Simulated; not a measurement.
# P4S4U4, r2SCAN: a self-consistent calculation at fixed positions

Program: an electronic-structure code (development build), plane waves with its own PAW datasets. The cell matches entry 9008344 of the Crystallography Open Database, at 1.031 times its volume per atom.

## Input

Lengths are in Å, energies in eV and positions fractional. Keys for the starting density, mixing and convergence are left out.

```yaml
crystal:
  lattice:
    - [3.85213976, 3.85213976, 0.0]
    - [3.85213976, -3.85213976, 0.0]
    - [0.0, 0.0, 8.06292352]
  atoms:
    - { symbol: P, position: [0.0, 0.0, 0.0] }
    - { symbol: P, position: [0.5, 0.5, 0.0] }
    - { symbol: P, position: [0.0, 0.5, 0.0] }
    - { symbol: P, position: [0.5, 0.0, 0.0] }
    - { symbol: S, position: [0.25, 0.25, 0.65] }
    - { symbol: S, position: [0.75, 0.75, 0.65] }
    - { symbol: S, position: [0.25, 0.75, 0.35] }
    - { symbol: S, position: [0.75, 0.25, 0.35] }
    - { symbol: U, position: [0.25, 0.25, 0.265] }
    - { symbol: U, position: [0.75, 0.75, 0.265] }
    - { symbol: U, position: [0.25, 0.75, 0.735] }
    - { symbol: U, position: [0.75, 0.25, 0.735] }
kpoints:
  mp_grid: { grid: [4, 4, 3], shift: [0.5, 0.5, 0.5] }
magnetization:
  spin_polarized: true
scf:
  occupations: { method: fermi_dirac, width: 0.0418 }
hamiltonian:
  pseudopotentials: { kind: paw }
  xc: r2scan
basis:
  ecutwfc: 500
```

## Result

- Free energy: -63073.4792 eV per cell, -5256.1233 eV per atom (its zero depends on the PAW datasets)
- Energy extrapolated to zero smearing: -63073.4566 eV per cell
- Valence electrons: 100
- k-points at the start of the run: 6
- Spin: collinear
- Total spin moment of the cell: about 10.0 μB

Electrons near each atom are the smooth valence density's integral over a sphere (radii in Å: P 1.39, S 1.32, U 1.40). The spheres may overlap, only waves up to 11 Å⁻¹ are summed, and the values aren't ionic charges. The spin moments are the program's own, from other spheres that don't overlap.

| Atom | Electrons | Spin moment, μB |
|---|---|---|
| P 1 | 4.57 | -0.02 |
| P 2 | 4.57 | -0.02 |
| P 3 | 4.57 | -0.02 |
| P 4 | 4.57 | -0.02 |
| S 5 | 5.51 | -0.04 |
| S 6 | 5.51 | -0.04 |
| S 7 | 5.51 | -0.04 |
| S 8 | 5.51 | -0.04 |
| U 9 | 10.94 | 2.18 |
| U 10 | 10.94 | 2.18 |
| U 11 | 10.94 | 2.18 |
| U 12 | 10.94 | 2.18 |

Long-wave Fourier components of the smooth valence density, as the integral over the cell of the density times exp(-iG·r), in electrons:

| h k l | d, Å | Re | Im |
|---|---|---|---|
| 0 0 1 | 8.063 | 0.38 | 0.00 |
| 0 0 2 | 4.032 | -25.2 | 0.00 |
| 1 1 1 | 3.476 | 0.00 | 16.4 |
| 1 1 -1 | 3.476 | 0.00 | -16.4 |
| 1 -1 1 | 3.476 | 0.00 | -16.4 |
| 1 -1 -1 | 3.476 | 0.00 | 16.4 |
| 1 1 2 | 2.785 | 0.00 | 5.51 |
| 1 1 -2 | 2.785 | 0.00 | -5.51 |
| 1 -1 2 | 2.785 | 0.00 | -5.51 |
| 1 -1 -2 | 2.785 | 0.00 | 5.51 |
| 0 2 0 | 2.724 | -21.7 | 0.00 |
| 2 0 0 | 2.724 | -21.7 | 0.00 |
| 0 0 3 | 2.688 | 17.8 | 0.00 |
| 0 2 1 | 2.581 | 11.0 | 0.00 |

This state isn't known to be the ground state. An open f shell has many self-consistent states, and a run often ends in a higher one.
